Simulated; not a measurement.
# SmS2Rb, PBE +U: a self-consistent calculation at fixed positions

Program: an electronic-structure code (development build), plane waves with its own PAW datasets. The cell is strained, with displaced atoms. It was generated, and needn't be a real material.

## Input

Lengths are in Å, energies in eV and positions fractional. Keys for the starting density, mixing and convergence are left out.

```yaml
crystal:
  lattice:
    - [2.018795, 3.586682, 0.004427]
    - [-2.099173, 3.633088, -0.0473]
    - [0.122015, -2.452156, 7.540065]
  atoms:
    - { symbol: Sm, position: [0.487132, 0.510401, 0.498484] }
    - { symbol: S, position: [0.237155, 0.209566, 0.689256] }
    - { symbol: S, position: [0.770006, 0.759965, 0.30198] }
    - { symbol: Rb, position: [0.003801, 0.038512, 0.016206] }
kpoints:
  mp_grid: { grid: [5, 5, 3], shift: [0.5, 0.5, 0.0] }
magnetization:
  spin_polarized: true
scf:
  occupations: { method: fermi_dirac }
hamiltonian:
  pseudopotentials: { kind: paw }
  xc: pbe
  hubbard:
    projectors: all-electron-ortho-atomic
    sites: [{ species: Sm, l: f, u_eff: 6.78 }]
basis:
  ecutwfc: 420
```

## Result

- Free energy: -13321.7725 eV per cell, -3330.4431 eV per atom (its zero depends on the PAW datasets)
- Energy extrapolated to zero smearing: -13321.7725 eV per cell
- Valence electrons: 37
- k-points at the start of the run: 38
- Spin: collinear
- Total spin moment of the cell: about 5.0 μB

Electrons near each atom are the smooth valence density's integral over a sphere (radii in Å: Sm 1.40, S 1.32, Rb 1.40). The spheres may overlap, only waves up to 11 Å⁻¹ are summed, and the values aren't ionic charges. The spin moments are the program's own, from other spheres that don't overlap.

| Atom | Electrons | Spin moment, μB |
|---|---|---|
| Sm 1 | 13.56 | 4.99 |
| S 2 | 5.39 | -0.05 |
| S 3 | 5.41 | -0.05 |
| Rb 4 | 7.49 | 0.00 |

Eigenvalues of the Hubbard occupation matrices (spin up; spin down):

- Sm 1 4f: 0.03 0.05 1.00 1.00 1.00 1.00 1.00; 0.00 0.00 0.00 0.00 0.01 0.01 0.01

Long-wave Fourier components of the smooth valence density, as its integral over the cell times exp(-iG·r), in electrons:

| h k l | d, Å | Re | Im |
|---|---|---|---|
| 0 0 1 | 7.524 | -10.2 | -1.01 |
| 0 0 2 | 3.762 | 9.88 | -1.18 |
| 1 1 -1 | 3.570 | -4.24 | -0.87 |
| 0 1 0 | 3.550 | -3.82 | -0.44 |
| 1 0 0 | 3.508 | -4.02 | -0.92 |
| 0 1 -1 | 3.467 | 7.96 | -1.88 |
| 1 1 0 | 3.426 | 7.93 | -1.61 |
| 1 0 -1 | 3.364 | 7.98 | 1.37 |
| 1 1 -2 | 3.056 | 18.1 | -0.21 |
| 1 0 1 | 3.022 | 17.7 | 0.28 |
| 0 1 1 | 3.003 | 17.2 | -1.28 |
| 0 1 -2 | 2.858 | -1.67 | 0.65 |
| 1 1 1 | 2.803 | -1.73 | -1.27 |
| 1 0 -2 | 2.765 | -1.62 | -0.05 |

This state isn't known to be the ground state. An open f shell has many self-consistent states, and a run often ends in a higher one.
